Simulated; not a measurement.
# YSb5, PBE: a self-consistent calculation at fixed positions

Program: an electronic-structure code (development build), plane waves with its own PAW datasets. The cell is a known structure type with other elements put in, then strained and with its atoms displaced. It was generated, and needn't be a real material.

## Input

Lengths are in Å, energies in eV and positions fractional. Keys for the starting density, mixing and convergence are left out.

```yaml
crystal:
  lattice:
    - [3.21397, 5.335005, 0.13386]
    - [-3.326702, 5.400091, 0.069411]
    - [0.052207, 0.095068, 5.182289]
  atoms:
    - { symbol: "Y", position: [0.989971, 0.99484, 0.001274] }
    - { symbol: Sb, position: [0.496695, 0.509121, 0.513894] }
    - { symbol: Sb, position: [0.499672, 0.994969, 0.4831] }
    - { symbol: Sb, position: [0.998379, 0.506082, 0.497238] }
    - { symbol: Sb, position: [0.335141, 0.325797, 0.989589] }
    - { symbol: Sb, position: [0.674464, 0.657004, 0.998922] }
kpoints:
  mp_grid: { grid: [3, 3, 4], shift: [0.5, 0.5, 0.5] }
magnetization:
  spin_polarized: false
scf:
  occupations: { method: fermi_dirac }
  lower_state_search: "off"
hamiltonian:
  pseudopotentials: { kind: paw }
  xc: pbe
basis:
  ecutwfc: 420
```

## Result

- Free energy: -36270.2009 eV per cell, -6045.0335 eV per atom (its zero depends on the PAW datasets)
- Energy extrapolated to zero smearing: -36270.1267 eV per cell
- Valence electrons: 86
- k-points at the start of the run: 18
- Spin: not polarised

Electrons near each atom are the smooth valence density's integral over a sphere (radii in Å: Y 1.40, Sb 1.40). The spheres may overlap, only waves up to 11 Å⁻¹ are summed, and the values aren't ionic charges.

| Atom | Electrons |
|---|---|
| Y 1 | 8.61 |
| Sb 2 | 13.04 |
| Sb 3 | 13.00 |
| Sb 4 | 13.02 |
| Sb 5 | 13.01 |
| Sb 6 | 13.03 |

Long-wave Fourier components of the smooth valence density, as its integral over the cell times exp(-iG·r), in electrons:

| h k l | d, Å | Re | Im |
|---|---|---|---|
| 0 1 0 | 5.636 | -16.9 | 1.18 |
| 1 0 0 | 5.532 | -16.3 | 0.74 |
| 1 1 0 | 5.364 | -16.9 | -0.03 |
| 0 0 1 | 5.179 | -4.01 | 0.37 |
| 1 0 1 | 3.852 | 7.32 | 0.46 |
| 0 1 1 | 3.817 | 6.91 | -3.94 |
| 0 1 -1 | 3.809 | 5.82 | 0.56 |
| 1 1 1 | 3.798 | 5.63 | 2.53 |
| 1 0 -1 | 3.713 | 6.00 | 1.28 |
| 1 1 -1 | 3.658 | 6.43 | -0.94 |
| 1 -1 0 | 3.269 | 14.9 | -0.87 |
| 1 2 0 | 3.166 | 14.4 | 1.79 |
| 2 1 0 | 3.110 | 14.2 | 1.37 |
| 0 2 0 | 2.818 | 21.6 | -1.63 |

This state isn't known to be the ground state.
